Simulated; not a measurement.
# B2La5N6, a composed functional: a self-consistent calculation at fixed positions

Program: an electronic-structure code (development build), plane waves with its own PAW datasets. The cell matches entry 1510744 of the Crystallography Open Database, at 1.038 times its volume per atom.

## Input

Lengths are in Å, energies in eV and positions fractional. Keys for the starting density, mixing and convergence are left out.

```yaml
crystal:
  lattice:
    - [0.0, 3.730762, 0.0]
    - [6.375034, -1.865381, 0.0]
    - [2.542836, 0.0, -8.847513]
  atoms:
    - { symbol: B, position: [0.9446, 0.8892, 0.5852] }
    - { symbol: B, position: [0.0554, 0.1108, 0.4148] }
    - { symbol: La, position: [0.37571, 0.75142, 0.3762] }
    - { symbol: La, position: [0.62429, 0.24858, 0.6238] }
    - { symbol: La, position: [0.31041, 0.62082, 0.81454] }
    - { symbol: La, position: [0.68959, 0.37918, 0.18546] }
    - { symbol: "N", position: [0.0262, 0.0524, 0.26] }
    - { symbol: "N", position: [0.9738, 0.9476, 0.74] }
    - { symbol: "N", position: [0.3442, 0.6884, 0.0783] }
    - { symbol: "N", position: [0.6558, 0.3116, 0.9217] }
    - { symbol: La, position: [0.0, 0.0, 0.0] }
    - { symbol: "N", position: [0.1725, 0.345, 0.4135] }
    - { symbol: "N", position: [0.8275, 0.655, 0.5865] }
kpoints:
  mp_grid: { grid: [5, 3, 2], shift: [0.0, 0.0, 0.5] }
magnetization:
  spin_polarized: false
scf:
  occupations: { method: methfessel_paxton, width: 0.1862 }
  lower_state_search: "off"
hamiltonian:
  pseudopotentials: { kind: paw }
  xc: { exchange: { slater: 0.15, rpw86: 0.85 }, correlation: pbe }
basis:
  ecutwfc: 420
```

## Result

- Free energy: -33955.8861 eV per cell, -2611.9912 eV per atom (its zero depends on the PAW datasets)
- Energy extrapolated to zero smearing: -33955.8849 eV per cell
- Valence electrons: 91
- k-points at the start of the run: 15
- Spin: not polarised

Electrons near each atom are the smooth valence density's integral over a sphere (radii in Å: B 1.15, La 1.40, N 1.02). The spheres may overlap, only waves up to 11 Å⁻¹ are summed, and the values aren't ionic charges.

| Atom | Electrons |
|---|---|
| B 1 | 3.72 |
| B 2 | 3.72 |
| La 3 | 8.24 |
| La 4 | 8.24 |
| La 5 | 8.22 |
| La 6 | 8.22 |
| N 7 | 4.93 |
| N 8 | 4.93 |
| N 9 | 4.69 |
| N 10 | 4.69 |
| La 11 | 8.25 |
| N 12 | 5.00 |
| N 13 | 5.00 |

Long-wave Fourier components of the smooth valence density, as the integral over the cell of the density times exp(-iG·r), in electrons:

| h k l | d, Å | Re | Im |
|---|---|---|---|
| 0 0 1 | 8.848 | -1.44 | 0.00 |
| 0 1 0 | 6.127 | 0.25 | 0.00 |
| 0 1 1 | 5.850 | -2.34 | 0.00 |
| 0 1 -1 | 4.490 | 3.84 | 0.00 |
| 0 0 2 | 4.424 | 0.18 | 0.00 |
| 0 1 2 | 4.176 | -1.38 | 0.00 |
| 1 0 0 | 3.569 | 4.17 | 0.00 |
| 1 -1 0 | 3.569 | 4.17 | 0.00 |
| 1 0 1 | 3.406 | -6.45 | 0.00 |
| 1 -1 -1 | 3.406 | -6.45 | 0.00 |
| 1 0 -1 | 3.221 | 3.18 | 0.00 |
| 1 -1 1 | 3.221 | 3.18 | 0.00 |
| 0 1 -2 | 3.192 | 0.08 | 0.00 |
| 0 2 1 | 3.179 | 11.1 | 0.00 |

This state isn't known to be the ground state.
